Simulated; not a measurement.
# Be6Sb2, PBE: a self-consistent calculation at fixed positions

Program: an electronic-structure code (development build), plane waves with its own PAW datasets. The cell is a known structure type with other elements put in, at an estimated volume. It was generated, and needn't be a real material.

## Input

Lengths are in Å, energies in eV and positions fractional. Keys for the starting density, mixing and convergence are left out.

```yaml
crystal:
  lattice:
    - [4.61725, 0.0, 0.0]
    - [0.0, 4.61725, 0.0]
    - [0.0, 0.0, 4.61725]
  atoms:
    - { symbol: Be, position: [0.25, 0.0, 0.5] }
    - { symbol: Be, position: [0.5, 0.75, 0.0] }
    - { symbol: Be, position: [0.75, 0.0, 0.5] }
    - { symbol: Be, position: [0.5, 0.25, 0.0] }
    - { symbol: Be, position: [0.0, 0.5, 0.75] }
    - { symbol: Be, position: [0.0, 0.5, 0.25] }
    - { symbol: Sb, position: [0.0, 0.0, 0.0] }
    - { symbol: Sb, position: [0.5, 0.5, 0.5] }
kpoints:
  mp_grid: { grid: [4, 4, 4], shift: [0.5, 0.5, 0.5] }
magnetization:
  spin_polarized: false
scf:
  occupations: { method: fermi_dirac }
  lower_state_search: "off"
hamiltonian:
  pseudopotentials: { kind: paw }
  xc: pbe
basis:
  ecutwfc: 420
```

## Result

- Free energy: -13519.6202 eV per cell, -1689.9525 eV per atom (its zero depends on the PAW datasets)
- Energy extrapolated to zero smearing: -13519.5924 eV per cell
- Valence electrons: 42
- k-points at the start of the run: 4
- Spin: not polarised

Electrons near each atom are the smooth valence density's integral over a sphere (radii in Å: Be 1.31, Sb 1.40). The spheres may overlap, only waves up to 11 Å⁻¹ are summed, and the values aren't ionic charges.

| Atom | Electrons |
|---|---|
| Be 1 | 1.93 |
| Be 2 | 1.93 |
| Be 3 | 1.93 |
| Be 4 | 1.93 |
| Be 5 | 1.93 |
| Be 6 | 1.93 |
| Sb 7 | 13.41 |
| Sb 8 | 13.41 |

Long-wave Fourier components of the smooth valence density, as its integral over the cell times exp(-iG·r), in electrons:

| h k l | d, Å | Re | Im |
|---|---|---|---|
| 0 1 1 | 3.265 | 17.5 | 0.00 |
| 0 1 -1 | 3.265 | 17.5 | 0.00 |
| 1 0 1 | 3.265 | 17.5 | 0.00 |
| 1 0 -1 | 3.265 | 17.5 | 0.00 |
| 1 1 0 | 3.265 | 17.5 | 0.00 |
| 1 -1 0 | 3.265 | 17.5 | 0.00 |
| 0 0 2 | 2.309 | 14.4 | 0.00 |
| 0 2 0 | 2.309 | 14.4 | 0.00 |
| 2 0 0 | 2.309 | 14.4 | 0.00 |
| 0 1 2 | 2.065 | 0.10 | 0.00 |
| 0 1 -2 | 2.065 | 0.10 | 0.00 |
| 0 2 1 | 2.065 | -0.10 | 0.00 |
| 0 2 -1 | 2.065 | -0.10 | 0.00 |
| 1 0 2 | 2.065 | -0.10 | 0.00 |

This state isn't known to be the ground state.
